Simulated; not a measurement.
# Ag3S4Cs2, LDA: a self-consistent calculation at fixed positions

Program: an electronic-structure code (development build), plane waves with its own PAW datasets. The cell is a known structure type with other elements put in, at an estimated volume. It was generated, and needn't be a real material.

## Input

Lengths are in Å, energies in eV and positions fractional. Keys for the starting density, mixing and convergence are left out.

```yaml
crystal:
  lattice:
    - [-5.532453, 0.0, 3.255283]
    - [5.532453, 0.0, 3.255283]
    - [0.0, 6.928302, 3.255283]
  atoms:
    - { symbol: Ag, position: [0.0, 0.0, 0.0] }
    - { symbol: S, position: [0.719, 0.049, 0.232] }
    - { symbol: S, position: [0.281, 0.951, 0.768] }
    - { symbol: S, position: [0.951, 0.281, 0.768] }
    - { symbol: S, position: [0.049, 0.719, 0.232] }
    - { symbol: Ag, position: [0.0, 0.5, 0.0] }
    - { symbol: Ag, position: [0.5, 0.0, 0.0] }
    - { symbol: Cs, position: [0.658, 0.658, 0.684] }
    - { symbol: Cs, position: [0.342, 0.342, 0.316] }
kpoints:
  mp_grid: { grid: [4, 4, 3], shift: [0.0, 0.0, 0.5] }
magnetization:
  spin_polarized: false
scf:
  occupations: { method: fermi_dirac }
  lower_state_search: "off"
hamiltonian:
  pseudopotentials: { kind: paw }
  xc: lda
total_charge: 2
basis:
  ecutwfc: 420
```

## Result

- Free energy: -36879.7161 eV per cell, -4097.7462 eV per atom (its zero depends on the PAW datasets)
- Energy extrapolated to zero smearing: -36879.6218 eV per cell
- Valence electrons: 97
- k-points at the start of the run: 17
- Spin: not polarised

Electrons near each atom are the smooth valence density's integral over a sphere (radii in Å: Ag 1.40, S 1.32, Cs 1.40). The spheres may overlap, only waves up to 11 Å⁻¹ are summed, and the values aren't ionic charges.

| Atom | Electrons |
|---|---|
| Ag 1 | 18.15 |
| S 2 | 5.10 |
| S 3 | 5.10 |
| S 4 | 5.10 |
| S 5 | 5.10 |
| Ag 6 | 18.08 |
| Ag 7 | 18.08 |
| Cs 8 | 6.62 |
| Cs 9 | 6.62 |

Long-wave Fourier components of the smooth valence density, as its integral over the cell times exp(-iG·r), in electrons:

| h k l | d, Å | Re | Im |
|---|---|---|---|
| 0 0 1 | 6.928 | 48.7 | 0.00 |
| 1 -1 0 | 5.532 | -13.2 | 0.00 |
| 0 1 0 | 5.201 | 16.7 | 0.00 |
| 0 1 1 | 5.201 | 16.7 | 0.00 |
| 1 0 0 | 5.201 | 16.7 | 0.00 |
| 1 0 1 | 5.201 | 16.7 | 0.00 |
| 1 -1 -1 | 4.323 | -20.2 | 0.00 |
| 1 -1 1 | 4.323 | -20.2 | 0.00 |
| 1 0 2 | 3.566 | 18.1 | 0.00 |
| 1 0 -1 | 3.566 | 18.1 | 0.00 |
| 0 1 2 | 3.566 | 18.1 | 0.00 |
| 0 1 -1 | 3.566 | 18.1 | 0.00 |
| 0 0 2 | 3.464 | 23.6 | 0.00 |
| 1 1 1 | 3.255 | 5.20 | 0.00 |

This state isn't known to be the ground state.
